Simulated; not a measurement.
# O6TaYbBa2, r2SCAN: a self-consistent calculation at fixed positions

Program: an electronic-structure code (development build), plane waves with its own PAW datasets. The cell is a known structure type with other elements put in, at an estimated volume. It was generated, and needn't be a real material.

## Input

Lengths are in Å, energies in eV and positions fractional. Keys for the starting density, mixing and convergence are left out.

```yaml
crystal:
  lattice:
    - [0.0, 5.81130656, 0.0]
    - [5.81130656, 0.0, 0.0]
    - [2.90565328, 2.90565328, -4.12136604]
  atoms:
    - { symbol: O, position: [0.278, 0.242, 0.0] }
    - { symbol: O, position: [0.242, 0.722, 0.0] }
    - { symbol: O, position: [0.722, 0.758, 0.0] }
    - { symbol: O, position: [0.758, 0.278, 0.0] }
    - { symbol: Ta, position: [0.5, 0.5, 0.0] }
    - { symbol: O, position: [0.269, 0.269, 0.462] }
    - { symbol: O, position: [0.731, 0.731, 0.538] }
    - { symbol: Yb, position: [0.0, 0.0, 0.0] }
    - { symbol: Ba, position: [0.75, 0.25, 0.5] }
    - { symbol: Ba, position: [0.25, 0.75, 0.5] }
kpoints:
  mp_grid: { grid: [4, 4, 5], shift: [0.0, 0.0, 0.5] }
magnetization:
  spin_polarized: true
scf:
  occupations: { method: fermi_dirac }
hamiltonian:
  pseudopotentials: { kind: paw }
  xc: r2scan
basis:
  ecutwfc: 500
```

## Result

- Free energy: -39108.3950 eV per cell, -3910.8395 eV per atom (its zero depends on the PAW datasets)
- Energy extrapolated to zero smearing: -39108.3917 eV per cell
- Valence electrons: 93
- k-points at the start of the run: 42
- Spin: collinear
- Total spin moment of the cell: about 1.0 μB

Electrons near each atom are the smooth valence density's integral over a sphere (radii in Å: O 0.95, Ta 1.40, Yb 1.40, Ba 1.40). The spheres may overlap, only waves up to 11 Å⁻¹ are summed, and the values aren't ionic charges. The spin moments are the program's own, from other spheres that don't overlap.

| Atom | Electrons | Spin moment, μB |
|---|---|---|
| O 1 | 5.81 | 0.01 |
| O 2 | 5.81 | 0.01 |
| O 3 | 5.81 | 0.01 |
| O 4 | 5.81 | 0.01 |
| Ta 5 | 12.25 | 0.00 |
| O 6 | 5.83 | 0.01 |
| O 7 | 5.83 | 0.01 |
| Yb 8 | 22.40 | 0.94 |
| Ba 9 | 7.40 | 0.00 |
| Ba 10 | 7.40 | 0.00 |

Long-wave Fourier components of the smooth valence density, as the integral over the cell of the density times exp(-iG·r), in electrons:

| h k l | d, Å | Re | Im |
|---|---|---|---|
| 0 1 0 | 4.750 | 7.94 | 0.00 |
| 0 1 1 | 4.750 | 7.94 | 0.00 |
| 1 0 0 | 4.750 | 7.94 | 0.00 |
| 1 0 1 | 4.750 | 7.94 | 0.00 |
| 0 0 1 | 4.121 | 27.7 | 0.00 |
| 1 1 1 | 4.109 | 27.1 | 0.00 |
| 1 -1 0 | 4.109 | 27.1 | 0.00 |
| 1 1 0 | 2.910 | 19.8 | 0.00 |
| 1 1 2 | 2.910 | 19.8 | 0.00 |
| 1 -1 1 | 2.910 | 19.8 | 0.00 |
| 1 -1 -1 | 2.910 | 19.8 | 0.00 |
| 0 2 1 | 2.906 | 20.3 | 0.00 |
| 2 0 1 | 2.906 | 20.3 | 0.00 |
| 0 1 2 | 2.484 | 11.1 | 0.00 |

This state isn't known to be the ground state.
